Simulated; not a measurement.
# Ba2YbTaO6, a composed functional: a self-consistent calculation at fixed positions

Program: an electronic-structure code (development build), plane waves with its own PAW datasets. The cell is a slab in vacuum. It was generated, and needn't be a real material.

## Input

Lengths are in Å, energies in eV and positions fractional. Keys for the starting density, mixing and convergence are left out.

```yaml
crystal:
  lattice:
    - [6.033459, 0.0, 0.0]
    - [2.760266, 4.934034, 0.0]
    - [0.0, 0.0, 16.045038]
  atoms:
    - { symbol: Ba, position: [0.419186, 0.483956, 0.193513] }
    - { symbol: Ba, position: [0.796028, 0.787847, 0.039028] }
    - { symbol: Yb, position: [0.735512, 0.861179, 0.278448] }
    - { symbol: Ta, position: [0.112583, 0.15486, 0.127494] }
    - { symbol: O, position: [0.935362, 0.499343, 0.189124] }
    - { symbol: O, position: [0.400947, 0.003105, 0.197064] }
    - { symbol: O, position: [0.27622, 0.818862, 0.042277] }
    - { symbol: O, position: [0.801445, 0.299643, 0.044073] }
    - { symbol: O, position: [0.274657, 0.297256, 0.041436] }
    - { symbol: O, position: [0.931673, 0.035765, 0.201623] }
kpoints:
  mp_grid: { grid: [4, 4, 1], shift: [0.5, 0.5, 0.0] }
magnetization:
  spin_polarized: false
scf:
  occupations: { method: fermi_dirac }
  lower_state_search: "off"
hamiltonian:
  pseudopotentials: { kind: paw }
  xc: { exchange: slater, correlation: lda }
basis:
  ecutwfc: 420
```

## Result

- Free energy: -38140.6580 eV per cell, -3814.0658 eV per atom (its zero depends on the PAW datasets)
- Energy extrapolated to zero smearing: -38140.5248 eV per cell
- Valence electrons: 93
- k-points at the start of the run: 8
- Spin: not polarised

Electrons near each atom are the smooth valence density's integral over a sphere (radii in Å: Ba 1.40, Yb 1.40, Ta 1.40, O 0.95). The spheres may overlap, only waves up to 11 Å⁻¹ are summed, and the values aren't ionic charges.

| Atom | Electrons |
|---|---|
| Ba 1 | 7.35 |
| Ba 2 | 7.31 |
| Yb 3 | 22.20 |
| Ta 4 | 11.90 |
| O 5 | 5.67 |
| O 6 | 5.74 |
| O 7 | 5.43 |
| O 8 | 5.48 |
| O 9 | 5.48 |
| O 10 | 5.68 |

Long-wave Fourier components of the smooth valence density, as the integral over the cell of the density times exp(-iG·r), in electrons:

| h k l | d, Å | Re | Im |
|---|---|---|---|
| 0 0 1 | 16.045 | 40.7 | -65.0 |
| 0 0 2 | 8.023 | -18.7 | -33.2 |
| 0 0 3 | 5.348 | -0.28 | 6.73 |
| 1 0 0 | 5.266 | 7.44 | 12.6 |
| 1 1 0 | 5.028 | -18.0 | 0.60 |
| 1 0 1 | 5.003 | 20.9 | -12.2 |
| 1 0 -1 | 5.003 | -6.74 | -4.12 |
| 0 1 0 | 4.934 | 17.9 | 6.01 |
| 1 1 1 | 4.798 | 4.65 | 6.68 |
| 1 1 -1 | 4.798 | -2.62 | -25.8 |
| 0 1 1 | 4.716 | 8.58 | -24.3 |
| 0 1 -1 | 4.716 | -6.71 | 7.75 |
| 1 0 2 | 4.402 | -11.1 | -25.4 |
| 1 0 -2 | 4.402 | 15.9 | -8.46 |

This state isn't known to be the ground state.
